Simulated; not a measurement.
# Na8Cl8, PBE: a self-consistent calculation at fixed positions

Program: an electronic-structure code (development build), plane waves with its own PAW datasets. The cell is strained, with displaced atoms. It was generated, and needn't be a real material.

## Input

Lengths are in Å, energies in eV and positions fractional. Keys for the starting density, mixing and convergence are left out.

```yaml
crystal:
  lattice:
    - [-3.150392, 5.801341, 2.969316]
    - [5.920871, -0.131638, 5.821994]
    - [5.814256, 5.570589, -0.025024]
  atoms:
    - { symbol: Na, position: [0.991694, 0.011634, 0.996824] }
    - { symbol: Na, position: [0.014627, 0.008458, 0.493236] }
    - { symbol: Na, position: [0.022759, 0.47515, 0.021871] }
    - { symbol: Na, position: [0.977116, 0.48257, 0.495395] }
    - { symbol: Na, position: [0.487793, 0.728361, 0.026202] }
    - { symbol: Na, position: [0.510002, 0.745815, 0.489581] }
    - { symbol: Na, position: [0.474539, 0.229066, 0.013657] }
    - { symbol: Na, position: [0.519554, 0.246374, 0.484977] }
    - { symbol: Cl, position: [0.253448, 0.385072, 0.250975] }
    - { symbol: Cl, position: [0.261042, 0.389139, 0.770707] }
    - { symbol: Cl, position: [0.232502, 0.868978, 0.249901] }
    - { symbol: Cl, position: [0.260157, 0.883358, 0.759105] }
    - { symbol: Cl, position: [0.75685, 0.102999, 0.247498] }
    - { symbol: Cl, position: [0.778205, 0.138651, 0.747696] }
    - { symbol: Cl, position: [0.742717, 0.616509, 0.251463] }
    - { symbol: Cl, position: [0.743833, 0.618661, 0.739149] }
kpoints:
  mp_grid: { grid: [3, 3, 3], shift: [0.5, 0.0, 0.5] }
magnetization:
  spin_polarized: false
scf:
  occupations: { method: fermi_dirac }
  lower_state_search: "off"
hamiltonian:
  pseudopotentials: { kind: paw }
  xc: pbe
basis:
  ecutwfc: 420
```

## Result

- Free energy: -20555.7810 eV per cell, -1284.7363 eV per atom (its zero depends on the PAW datasets)
- Energy extrapolated to zero smearing: -20555.7810 eV per cell
- Valence electrons: 128
- k-points at the start of the run: 14
- Spin: not polarised

Electrons near each atom are the smooth valence density's integral over a sphere (radii in Å: Na 1.40, Cl 1.28). The spheres may overlap, only waves up to 11 Å⁻¹ are summed, and the values aren't ionic charges.

| Atom | Electrons |
|---|---|
| Na 1 | 8.24 |
| Na 2 | 8.18 |
| Na 3 | 8.22 |
| Na 4 | 8.24 |
| Na 5 | 8.21 |
| Na 6 | 8.21 |
| Na 7 | 8.21 |
| Na 8 | 8.18 |
| Cl 9 | 6.25 |
| Cl 10 | 6.23 |
| Cl 11 | 6.22 |
| Cl 12 | 6.21 |
| Cl 13 | 6.23 |
| Cl 14 | 6.24 |
| Cl 15 | 6.24 |
| Cl 16 | 6.21 |

Long-wave Fourier components of the smooth valence density, as its integral over the cell times exp(-iG·r), in electrons:

| h k l | d, Å | Re | Im |
|---|---|---|---|
| 0 1 0 | 7.060 | -0.81 | -2.67 |
| 0 1 1 | 7.023 | 1.61 | -0.62 |
| 1 0 0 | 6.908 | 0.57 | -0.77 |
| 0 0 1 | 6.652 | 0.51 | -4.80 |
| 1 0 1 | 5.713 | -0.17 | -4.75 |
| 1 -1 0 | 5.469 | 1.76 | 3.76 |
| 1 1 1 | 5.279 | 0.77 | 5.00 |
| 1 -1 -1 | 4.634 | 0.69 | 3.74 |
| 1 1 0 | 4.536 | 2.28 | -3.87 |
| 1 0 -1 | 4.208 | 0.21 | -6.74 |
| 0 2 1 | 4.150 | 0.48 | -1.12 |
| 0 1 -1 | 3.921 | -0.97 | -1.69 |
| 1 -1 1 | 3.907 | 2.01 | 4.34 |
| 0 1 2 | 3.901 | 2.81 | -1.26 |

This state isn't known to be the ground state.
